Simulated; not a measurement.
# GaV4Se8, r2SCAN: a self-consistent calculation at fixed positions

Program: an electronic-structure code (development build), plane waves with its own PAW datasets. The cell is disordered. It was generated, and needn't be a real material.

## Input

Lengths are in Å, energies in eV and positions fractional. Keys for the starting density, mixing and convergence are left out.

```yaml
crystal:
  lattice:
    - [6.898991, 0.507982, 0.10514]
    - [-0.099912, 5.853287, 0.302983]
    - [-0.359952, -1.111091, 6.659413]
  atoms:
    - { symbol: Ga, position: [0.796518, 0.544029, 0.471502] }
    - { symbol: V, position: [0.165556, 0.362414, 0.199752] }
    - { symbol: V, position: [0.240855, 0.745948, 0.538091] }
    - { symbol: V, position: [0.590899, 0.69438, 0.125774] }
    - { symbol: V, position: [0.00451, 0.809863, 0.041679] }
    - { symbol: Se, position: [0.678129, 0.039965, 0.700336] }
    - { symbol: Se, position: [0.643476, 0.194897, 0.078128] }
    - { symbol: Se, position: [0.333164, 0.007114, 0.908671] }
    - { symbol: Se, position: [0.535737, 0.475194, 0.730847] }
    - { symbol: Se, position: [0.167939, 0.23614, 0.609749] }
    - { symbol: Se, position: [0.455219, 0.082839, 0.380543] }
    - { symbol: Se, position: [0.897797, 0.367503, 0.86623] }
    - { symbol: Se, position: [0.869153, 0.092442, 0.382528] }
kpoints:
  mp_grid: { grid: [3, 3, 3], shift: [0.0, 0.0, 0.5] }
magnetization:
  spin_polarized: false
scf:
  occupations: { method: fermi_dirac }
  lower_state_search: "off"
hamiltonian:
  pseudopotentials: { kind: paw }
  xc: r2scan
basis:
  ecutwfc: 500
```

## Result

- Free energy: -59272.5676 eV per cell, -4559.4283 eV per atom (its zero depends on the PAW datasets)
- Energy extrapolated to zero smearing: -59272.2664 eV per cell
- Valence electrons: 193
- k-points at the start of the run: 14
- Spin: not polarised

Electrons near each atom are the smooth valence density's integral over a sphere (radii in Å: Ga 1.40, V 1.40, Se 1.40). The spheres may overlap, only waves up to 11 Å⁻¹ are summed, and the values aren't ionic charges.

| Atom | Electrons |
|---|---|
| Ga 1 | 11.77 |
| V 2 | 11.60 |
| V 3 | 11.55 |
| V 4 | 11.59 |
| V 5 | 11.55 |
| Se 6 | 15.05 |
| Se 7 | 15.10 |
| Se 8 | 15.02 |
| Se 9 | 15.02 |
| Se 10 | 15.02 |
| Se 11 | 15.10 |
| Se 12 | 15.06 |
| Se 13 | 15.05 |

Long-wave Fourier components of the smooth valence density, as its integral over the cell times exp(-iG·r), in electrons:

| h k l | d, Å | Re | Im |
|---|---|---|---|
| 1 0 0 | 6.900 | -10.4 | 13.5 |
| 0 0 1 | 6.712 | -4.01 | 8.11 |
| 0 1 0 | 5.817 | 16.1 | -32.2 |
| 1 0 -1 | 4.921 | -4.91 | 11.6 |
| 1 0 1 | 4.708 | -0.94 | 0.58 |
| 0 1 -1 | 4.656 | -7.14 | 11.6 |
| 1 1 0 | 4.566 | -5.73 | -9.29 |
| 1 -1 0 | 4.338 | -17.9 | -4.02 |
| 0 1 1 | 4.175 | 4.78 | -2.70 |
| 1 1 -1 | 3.995 | -11.7 | -9.17 |
| 1 -1 1 | 3.737 | -1.83 | -13.9 |
| 1 1 1 | 3.588 | 14.4 | 8.19 |
| 1 -1 -1 | 3.557 | -12.3 | -8.69 |
| 2 0 0 | 3.450 | -7.62 | -8.65 |

This state isn't known to be the ground state.
